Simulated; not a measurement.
# Sr2Ti2, PBE: a self-consistent calculation at fixed positions

Program: an electronic-structure code (development build), plane waves with its own PAW datasets. The cell is a known structure type with other elements put in, at an estimated volume. It was generated, and needn't be a real material.

## Input

Lengths are in Å, energies in eV and positions fractional. Keys for the starting density, mixing and convergence are left out.

```yaml
crystal:
  lattice:
    - [7.73408951, 0.0, 0.0]
    - [0.0, 3.86704476, 0.0]
    - [0.0, 0.0, 3.86704476]
  atoms:
    - { symbol: Sr, position: [0.25, 0.5, 0.5] }
    - { symbol: Sr, position: [0.75, 0.5, 0.5] }
    - { symbol: Ti, position: [0.0, 0.0, 0.0], spin: 1, spin_axis: [0.0, 0.0, 1.0] }
    - { symbol: Ti, position: [0.5, 0.0, 0.0], spin: -1, spin_axis: [0.0, 0.0, 1.0] }
kpoints:
  mp_grid: { grid: [3, 5, 5], shift: [0.0, 0.5, 0.5] }
magnetization:
  noncollinear: true
  spin_orbit: false
scf:
  occupations: { method: fermi_dirac }
hamiltonian:
  pseudopotentials: { kind: paw }
  xc: pbe
basis:
  ecutwfc: 420
```

## Result

- Free energy: -12084.1166 eV per cell, -3021.0291 eV per atom (its zero depends on the PAW datasets)
- Energy extrapolated to zero smearing: -12083.9778 eV per cell
- Valence electrons: 44
- k-points at the start of the run: 12
- Spin: spinor wavefunctions
- Total spin moment of the cell: about (0.0, 0.0, 0.0) μB

Electrons near each atom are the smooth valence density's integral over a sphere (radii in Å: Sr 1.40, Ti 1.40). The spheres may overlap, only waves up to 11 Å⁻¹ are summed, and the values aren't ionic charges. The spin moments are the program's own, under a smooth weight round each atom that overlaps its neighbours', so an atom can show some of a neighbour's spin and they needn't add up to the total.

| Atom | Electrons | Spin moment (x, y, z), μB |
|---|---|---|
| Sr 1 | 8.16 | 0.00, 0.00, 0.00 |
| Sr 2 | 8.16 | 0.00, 0.00, 0.00 |
| Ti 3 | 10.60 | 0.00, 0.00, 1.48 |
| Ti 4 | 10.60 | 0.00, 0.00, -1.48 |

Long-wave Fourier components of the smooth valence density, as its integral over the cell times exp(-iG·r), in electrons:

| h k l | d, Å | Re | Im |
|---|---|---|---|
| 0 0 1 | 3.867 | 5.33 | 0.00 |
| 0 1 0 | 3.867 | 5.33 | 0.00 |
| 2 0 0 | 3.867 | 5.28 | 0.00 |
| 0 1 1 | 2.734 | 21.6 | 0.00 |
| 0 1 -1 | 2.734 | 21.6 | 0.00 |
| 2 0 1 | 2.734 | 21.6 | 0.00 |
| 2 0 -1 | 2.734 | 21.6 | 0.00 |
| 2 1 0 | 2.734 | 21.6 | 0.00 |
| 2 -1 0 | 2.734 | 21.6 | 0.00 |
| 2 1 1 | 2.233 | 5.10 | 0.00 |
| 2 1 -1 | 2.233 | 5.10 | 0.00 |
| 2 -1 1 | 2.233 | 5.10 | 0.00 |
| 2 -1 -1 | 2.233 | 5.10 | 0.00 |
| 0 0 2 | 1.933 | 13.8 | 0.00 |

This state isn't known to be the ground state.
